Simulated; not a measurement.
# Cs2Cl6Re, PBE: a self-consistent calculation at fixed positions

Program: an electronic-structure code (development build), plane waves with its own PAW datasets. The cell matches entry 1539495 of the Crystallography Open Database, at 1.007 times its volume per atom.

## Input

Lengths are in Å, energies in eV and positions fractional. Keys for the starting density, mixing and convergence are left out.

```yaml
crystal:
  lattice:
    - [0.0, 5.139498, 5.139498]
    - [5.139498, 0.0, 5.139498]
    - [5.139498, 5.139498, 0.0]
  atoms:
    - { symbol: Cs, position: [0.25, 0.25, 0.25] }
    - { symbol: Cs, position: [0.75, 0.75, 0.75] }
    - { symbol: Cl, position: [0.7698, 0.2302, 0.2302] }
    - { symbol: Cl, position: [0.2302, 0.7698, 0.2302] }
    - { symbol: Cl, position: [0.2302, 0.7698, 0.7698] }
    - { symbol: Cl, position: [0.7698, 0.2302, 0.7698] }
    - { symbol: Cl, position: [0.2302, 0.2302, 0.7698] }
    - { symbol: Cl, position: [0.7698, 0.7698, 0.2302] }
    - { symbol: Re, position: [0.0, 0.0, 0.0] }
kpoints:
  mp_grid: { grid: [3, 3, 3], shift: [0.0, 0.0, 0.0] }
magnetization:
  spin_polarized: false
scf:
  occupations: { method: fermi_dirac }
  lower_state_search: "off"
hamiltonian:
  pseudopotentials: { kind: paw }
  xc: pbe
basis:
  ecutwfc: 420
```

## Result

- Free energy: -28698.0581 eV per cell, -3188.6731 eV per atom (its zero depends on the PAW datasets)
- Energy extrapolated to zero smearing: -28697.8787 eV per cell
- Valence electrons: 75
- k-points at the start of the run: 4
- Spin: not polarised

Electrons near each atom are the smooth valence density's integral over a sphere (radii in Å: Cs 1.40, Cl 1.28, Re 1.40). The spheres may overlap, only waves up to 11 Å⁻¹ are summed, and the values aren't ionic charges.

| Atom | Electrons |
|---|---|
| Cs 1 | 6.68 |
| Cs 2 | 6.68 |
| Cl 3 | 6.25 |
| Cl 4 | 6.25 |
| Cl 5 | 6.25 |
| Cl 6 | 6.25 |
| Cl 7 | 6.25 |
| Cl 8 | 6.25 |
| Re 9 | 13.62 |

Long-wave Fourier components of the smooth valence density, as its integral over the cell times exp(-iG·r), in electrons:

| h k l | d, Å | Re | Im |
|---|---|---|---|
| 0 0 1 | 5.935 | 16.9 | 0.00 |
| 0 1 0 | 5.935 | 16.9 | 0.00 |
| 1 0 0 | 5.935 | 16.9 | 0.00 |
| 1 1 1 | 5.935 | 16.9 | 0.00 |
| 0 1 1 | 5.139 | 11.4 | 0.00 |
| 1 0 1 | 5.139 | 11.4 | 0.00 |
| 1 1 0 | 5.139 | 11.4 | 0.00 |
| 0 1 -1 | 3.634 | 9.58 | 0.00 |
| 1 0 -1 | 3.634 | 9.58 | 0.00 |
| 1 1 2 | 3.634 | 9.58 | 0.00 |
| 1 2 1 | 3.634 | 9.58 | 0.00 |
| 1 -1 0 | 3.634 | 9.58 | 0.00 |
| 2 1 1 | 3.634 | 9.58 | 0.00 |
| 0 1 2 | 3.099 | 7.50 | 0.00 |

This state isn't known to be the ground state.
